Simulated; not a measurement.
# Sb12Co4, r2SCAN: a self-consistent calculation at fixed positions

Program: an electronic-structure code (development build), plane waves with its own PAW datasets. The cell matches entry 1566759 of the Crystallography Open Database, at 1.049 times its volume per atom.

## Input

Lengths are in Å, energies in eV and positions fractional. Keys for the starting density, mixing and convergence are left out.

```yaml
crystal:
  lattice:
    - [-4.59069451, 4.59069451, 4.59069451]
    - [4.59069451, -4.59069451, 4.59069451]
    - [4.59069451, 4.59069451, -4.59069451]
  atoms:
    - { symbol: Sb, position: [0.49294, 0.33509, 0.15785] }
    - { symbol: Sb, position: [0.17724, 0.33509, 0.84215] }
    - { symbol: Sb, position: [0.50706, 0.66491, 0.84215] }
    - { symbol: Sb, position: [0.82276, 0.66491, 0.15785] }
    - { symbol: Sb, position: [0.15785, 0.49294, 0.33509] }
    - { symbol: Sb, position: [0.84215, 0.17724, 0.33509] }
    - { symbol: Sb, position: [0.84215, 0.50706, 0.66491] }
    - { symbol: Sb, position: [0.15785, 0.82276, 0.66491] }
    - { symbol: Sb, position: [0.33509, 0.15785, 0.49294] }
    - { symbol: Sb, position: [0.33509, 0.84215, 0.17724] }
    - { symbol: Sb, position: [0.66491, 0.84215, 0.50706] }
    - { symbol: Sb, position: [0.66491, 0.15785, 0.82276] }
    - { symbol: Co, position: [0.5, 0.5, 0.5] }
    - { symbol: Co, position: [0.0, 0.0, 0.5] }
    - { symbol: Co, position: [0.5, 0.0, 0.0] }
    - { symbol: Co, position: [0.0, 0.5, 0.0] }
kpoints:
  mp_grid: { grid: [3, 3, 3], shift: [0.0, 0.0, 0.0] }
magnetization:
  spin_polarized: false
scf:
  occupations: { method: cold, width: 0.0366 }
  lower_state_search: "off"
hamiltonian:
  pseudopotentials: { kind: paw }
  xc: r2scan
basis:
  ecutwfc: 500
```

## Result

- Free energy: -98517.8155 eV per cell, -6157.3635 eV per atom (its zero depends on the PAW datasets)
- Energy extrapolated to zero smearing: -98517.8155 eV per cell
- Valence electrons: 248
- k-points at the start of the run: 4
- Spin: not polarised

Electrons near each atom are the smooth valence density's integral over a sphere (radii in Å: Sb 1.40, Co 1.39). The spheres may overlap, only waves up to 11 Å⁻¹ are summed, and the values aren't ionic charges.

| Atom | Electrons |
|---|---|
| Sb 1 | 13.10 |
| Sb 2 | 13.10 |
| Sb 3 | 13.10 |
| Sb 4 | 13.10 |
| Sb 5 | 13.10 |
| Sb 6 | 13.10 |
| Sb 7 | 13.10 |
| Sb 8 | 13.10 |
| Sb 9 | 13.10 |
| Sb 10 | 13.10 |
| Sb 11 | 13.10 |
| Sb 12 | 13.10 |
| Co 13 | 16.88 |
| Co 14 | 16.88 |
| Co 15 | 16.88 |
| Co 16 | 16.88 |

Long-wave Fourier components of the smooth valence density, as its integral over the cell times exp(-iG·r), in electrons:

| h k l | d, Å | Re | Im |
|---|---|---|---|
| 1 0 -1 | 6.492 | -12.6 | 0.00 |
| 1 -1 0 | 6.492 | -12.6 | 0.00 |
| 0 0 1 | 6.492 | -12.6 | 0.00 |
| 0 1 0 | 6.492 | -12.6 | 0.00 |
| 0 1 -1 | 6.492 | -12.6 | 0.00 |
| 1 0 0 | 6.492 | -12.6 | 0.00 |
| 1 -1 -1 | 4.591 | -54.1 | 0.00 |
| 1 1 -1 | 4.591 | -54.1 | 0.00 |
| 1 -1 1 | 4.591 | -54.1 | 0.00 |
| 0 1 1 | 3.748 | -14.1 | 0.00 |
| 0 1 -2 | 3.748 | -14.1 | 0.00 |
| 1 0 -2 | 3.748 | -14.1 | 0.00 |
| 1 1 -2 | 3.748 | -14.1 | 0.00 |
| 1 -2 0 | 3.748 | -14.1 | 0.00 |

This state isn't known to be the ground state.
